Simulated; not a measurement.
# RuRhGe2Sm, PBE +U: a self-consistent calculation at fixed positions

Program: an electronic-structure code (development build), plane waves with its own PAW datasets. The cell is a crystal's, with a point defect. It was generated, and needn't be a real material.

## Input

Lengths are in Å, energies in eV and positions fractional. Keys for the starting density, mixing and convergence are left out.

```yaml
crystal:
  lattice:
    - [0.022099, 4.027445, -0.013071]
    - [4.090089, 0.022099, -0.053105]
    - [2.12283, 2.041197, -5.09502]
  atoms:
    - { symbol: Ru, position: [0.75925, 0.240171, 0.508971] }
    - { symbol: Rh, position: [0.266397, 0.766257, 0.472784] }
    - { symbol: Ge, position: [0.369815, 0.382634, 0.255356] }
    - { symbol: Ge, position: [0.607945, 0.614988, 0.743671] }
    - { symbol: Sm, position: [0.00221, 0.989693, 0.008586] }
kpoints:
  mp_grid: { grid: [5, 5, 4], shift: [0.5, 0.0, 0.0] }
magnetization:
  spin_polarized: true
scf:
  occupations: { method: fermi_dirac }
hamiltonian:
  pseudopotentials: { kind: paw }
  xc: pbe
  hubbard:
    projectors: all-electron-ortho-atomic
    sites:
      - { species: Rh, l: d, u_eff: 1.99 }
      - { species: Sm, l: f, u_eff: 5.02 }
basis:
  ecutwfc: 420
```

## Result

- Free energy: -29116.7693 eV per cell, -5823.3539 eV per atom (its zero depends on the PAW datasets)
- Energy extrapolated to zero smearing: -29116.7161 eV per cell
- Valence electrons: 77
- k-points at the start of the run: 51
- Spin: collinear
- Total spin moment of the cell: about 5.8 μB

Electrons near each atom are the smooth valence density's integral over a sphere (radii in Å: Ru 1.40, Rh 1.40, Ge 1.40, Sm 1.40). The spheres may overlap, only waves up to 11 Å⁻¹ are summed, and the values aren't ionic charges. The spin moments are the program's own, from other spheres that don't overlap.

| Atom | Electrons | Spin moment, μB |
|---|---|---|
| Ru 1 | 15.51 | -0.02 |
| Rh 2 | 16.73 | -0.02 |
| Ge 3 | 13.74 | 0.00 |
| Ge 4 | 13.58 | 0.00 |
| Sm 5 | 13.87 | 5.62 |

Long-wave Fourier components of the smooth valence density, as its integral over the cell times exp(-iG·r), in electrons:

| h k l | d, Å | Re | Im |
|---|---|---|---|
| 0 0 1 | 5.061 | -15.9 | -2.38 |
| 0 1 1 | 3.826 | -2.42 | -1.07 |
| 0 1 0 | 3.757 | -3.59 | 1.60 |
| 1 0 1 | 3.750 | -5.77 | -0.63 |
| 1 0 0 | 3.734 | -5.93 | -2.28 |
| 1 1 1 | 2.885 | 7.40 | 2.35 |
| 1 -1 0 | 2.854 | 7.59 | 1.65 |
| 0 1 2 | 2.636 | 19.1 | 0.66 |
| 1 0 2 | 2.594 | 24.9 | -0.78 |
| 1 0 -1 | 2.578 | 22.4 | 1.83 |
| 0 1 -1 | 2.570 | 16.1 | 0.16 |
| 1 1 2 | 2.531 | 21.5 | -0.29 |
| 0 0 2 | 2.530 | 6.30 | 1.26 |
| 1 -1 -1 | 2.501 | 23.0 | -2.29 |

This state isn't known to be the ground state. An open f shell has many self-consistent states, and a run often ends in a higher one.
